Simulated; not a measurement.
# Se4Ta4Sb2, r2SCAN: a self-consistent calculation at fixed positions

Program: an electronic-structure code (development build), plane waves with its own PAW datasets. The cell is disordered. It was generated, and needn't be a real material.

## Input

Lengths are in Å, energies in eV and positions fractional. Keys for the starting density, mixing and convergence are left out.

```yaml
crystal:
  lattice:
    - [5.926085, -0.118168, -0.145959]
    - [-0.260655, 6.278563, 0.418532]
    - [0.441324, 0.374827, 5.720868]
  atoms:
    - { symbol: Se, position: [0.828565, 0.372568, 0.509445] }
    - { symbol: Se, position: [0.998176, 0.911601, 0.493662] }
    - { symbol: Ta, position: [0.280376, 0.495022, 0.012522] }
    - { symbol: Ta, position: [0.200677, 0.991229, 0.009634] }
    - { symbol: Sb, position: [0.837991, 0.620427, 0.837728] }
    - { symbol: Sb, position: [0.709824, 0.028875, 0.80328] }
    - { symbol: Se, position: [0.861888, 0.261018, 0.111593] }
    - { symbol: Se, position: [0.23653, 0.598039, 0.529357] }
    - { symbol: Ta, position: [0.629002, 0.765091, 0.25899] }
    - { symbol: Ta, position: [0.39828, 0.177617, 0.452226] }
kpoints:
  mp_grid: { grid: [3, 3, 3], shift: [0.5, 0.0, 0.5] }
magnetization:
  spin_polarized: false
scf:
  occupations: { method: methfessel_paxton, width: 0.2001 }
  lower_state_search: "off"
hamiltonian:
  pseudopotentials: { kind: paw }
  xc: r2scan
basis:
  ecutwfc: 500
```

## Result

- Free energy: -74679.1646 eV per cell, -7467.9165 eV per atom (its zero depends on the PAW datasets)
- Energy extrapolated to zero smearing: -74679.1678 eV per cell
- Valence electrons: 146
- k-points at the start of the run: 14
- Spin: not polarised

Electrons near each atom are the smooth valence density's integral over a sphere (radii in Å: Se 1.40, Ta 1.40, Sb 1.40). The spheres may overlap, only waves up to 11 Å⁻¹ are summed, and the values aren't ionic charges.

| Atom | Electrons |
|---|---|
| Se 1 | 15.30 |
| Se 2 | 15.34 |
| Ta 3 | 10.87 |
| Ta 4 | 10.83 |
| Sb 5 | 13.39 |
| Sb 6 | 13.38 |
| Se 7 | 15.29 |
| Se 8 | 15.16 |
| Ta 9 | 10.90 |
| Ta 10 | 10.84 |

Long-wave Fourier components of the smooth valence density, as its integral over the cell times exp(-iG·r), in electrons:

| h k l | d, Å | Re | Im |
|---|---|---|---|
| 0 1 0 | 6.231 | -1.44 | -0.95 |
| 1 0 0 | 5.907 | 20.2 | 13.2 |
| 0 0 1 | 5.693 | -10.2 | 1.28 |
| 0 1 1 | 4.508 | -3.69 | -4.67 |
| 1 -1 0 | 4.445 | -11.0 | 4.61 |
| 1 0 1 | 4.227 | -10.0 | 9.99 |
| 1 1 0 | 4.144 | 8.61 | 3.94 |
| 1 0 -1 | 3.982 | 2.81 | -0.31 |
| 0 1 -1 | 3.952 | 10.1 | -3.33 |
| 1 -1 -1 | 3.590 | -3.09 | 15.1 |
| 1 1 1 | 3.578 | -25.0 | -18.1 |
| 1 -1 1 | 3.423 | 9.27 | 6.25 |
| 1 1 -1 | 3.162 | 8.25 | -5.92 |
| 0 2 0 | 3.115 | 8.90 | -3.23 |

This state isn't known to be the ground state.
